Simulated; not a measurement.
# B2Ta, r2SCAN: a self-consistent calculation at fixed positions

Program: an electronic-structure code (development build), plane waves with its own PAW datasets. The cell is a crystal's, with a point defect. It was generated, and needn't be a real material.

## Input

Lengths are in Å, energies in eV and positions fractional. Keys for the starting density, mixing and convergence are left out.

```yaml
crystal:
  lattice:
    - [3.004981, -0.000794, -0.003581]
    - [-1.503178, 2.610394, 0.003651]
    - [-0.003781, 0.002269, 3.171584]
  atoms:
    - { symbol: B, position: [0.262978, 0.644455, 0.489925] }
    - { symbol: B, position: [0.687725, 0.359421, 0.470773] }
    - { symbol: Ta, position: [0.984727, 0.97711, 0.030098] }
kpoints:
  mp_grid: { grid: [7, 7, 6], shift: [0.5, 0.5, 0.5] }
magnetization:
  spin_polarized: false
scf:
  occupations: { method: methfessel_paxton, width: 0.135 }
  lower_state_search: "off"
hamiltonian:
  pseudopotentials: { kind: paw }
  xc: r2scan
basis:
  ecutwfc: 500
```

## Result

- Free energy: -10258.2370 eV per cell, -3419.4123 eV per atom (its zero depends on the PAW datasets)
- Energy extrapolated to zero smearing: -10258.2370 eV per cell
- Valence electrons: 19
- k-points at the start of the run: 147
- Spin: not polarised

Electrons near each atom are the smooth valence density's integral over a sphere (radii in Å: B 1.15, Ta 1.40). The spheres may overlap, only waves up to 11 Å⁻¹ are summed, and the values aren't ionic charges.

| Atom | Electrons |
|---|---|
| B 1 | 3.86 |
| B 2 | 3.88 |
| Ta 3 | 12.04 |

Long-wave Fourier components of the smooth valence density, as the integral over the cell of the density times exp(-iG·r), in electrons:

| h k l | d, Å | Re | Im |
|---|---|---|---|
| 0 0 1 | 3.172 | 3.90 | -1.78 |
| 0 1 0 | 2.610 | 3.97 | 0.83 |
| 1 -1 0 | 2.605 | 4.07 | -0.53 |
| 1 0 0 | 2.604 | 5.01 | 0.45 |
| 0 1 1 | 2.017 | 4.23 | -0.08 |
| 1 -1 -1 | 2.016 | 4.31 | 0.53 |
| 0 1 -1 | 2.014 | 4.12 | 1.01 |
| 1 0 -1 | 2.014 | 3.46 | 0.98 |
| 1 0 1 | 2.011 | 3.71 | -0.24 |
| 1 -1 1 | 2.010 | 4.03 | -0.61 |
| 0 0 2 | 1.586 | 2.00 | -0.54 |
| 1 -2 0 | 1.506 | 1.68 | -0.22 |
| 1 1 0 | 1.505 | 1.56 | 0.36 |
| 2 -1 0 | 1.502 | 1.59 | 0.11 |

This state isn't known to be the ground state.
